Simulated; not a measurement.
# NiTi, a composed functional: a self-consistent calculation at fixed positions

Program: an electronic-structure code (development build), plane waves with its own PAW datasets. The cell is a known structure type with other elements put in, at an estimated volume. It was generated, and needn't be a real material.

## Input

Lengths are in Å, energies in eV and positions fractional. Keys for the starting density, mixing and convergence are left out.

```yaml
crystal:
  lattice:
    - [2.627159, 0.0, 0.0]
    - [0.0, 2.627159, 0.0]
    - [0.0, 0.0, 3.528198]
  atoms:
    - { symbol: Ni, position: [0.0, 0.0, 0.0] }
    - { symbol: Ti, position: [0.5, 0.5, 0.5] }
kpoints:
  mp_grid: { grid: [5, 5, 3], shift: [0, 0, 0] }
magnetization:
  spin_polarized: false
scf:
  occupations: { method: gaussian, width: 0.0732 }
hamiltonian:
  pseudopotentials: { kind: paw }
  xc: { exchange: pbe, correlation: pbe, exx: { coeff: 0.353 } }
basis:
  ecutwfc: 420
```

## Result

The hybrid ran on the mesh above. Its free energy and density were then corrected to a 7×7×5 mesh, by adding the change that a PBE run showed between the two meshes.

- Free energy: -8336.4056 eV per cell, -4168.2028 eV per atom (its zero depends on the PAW datasets)
- Valence electrons: 30
- k-points at the start of the run: 12
- Spin: not polarised

Electrons near each atom are the smooth valence density's integral over a sphere (radii in Å: Ni 1.38, Ti 1.40). The spheres may overlap, only waves up to 11 Å⁻¹ are summed, and the values aren't ionic charges.

| Atom | Electrons |
|---|---|
| Ni 1 | 18.20 |
| Ti 2 | 11.25 |

Long-wave Fourier components of the smooth valence density, as its integral over the cell times exp(-iG·r), in electrons:

| h k l | d, Å | Re | Im |
|---|---|---|---|
| 0 0 1 | 3.528 | 6.50 | 0.00 |
| 0 1 0 | 2.627 | 6.37 | 0.00 |
| 1 0 0 | 2.627 | 6.37 | 0.00 |
| 0 1 1 | 2.107 | 16.0 | 0.00 |
| 0 1 -1 | 2.107 | 16.0 | 0.00 |
| 1 0 1 | 2.107 | 16.0 | 0.00 |
| 1 0 -1 | 2.107 | 16.0 | 0.00 |
| 1 1 0 | 1.858 | 14.1 | 0.00 |
| 1 -1 0 | 1.858 | 14.1 | 0.00 |
| 0 0 2 | 1.764 | 13.3 | 0.00 |
| 1 1 1 | 1.644 | 5.11 | 0.00 |
| 1 1 -1 | 1.644 | 5.11 | 0.00 |
| 1 -1 1 | 1.644 | 5.11 | 0.00 |
| 1 -1 -1 | 1.644 | 5.11 | 0.00 |

This state isn't known to be the ground state.
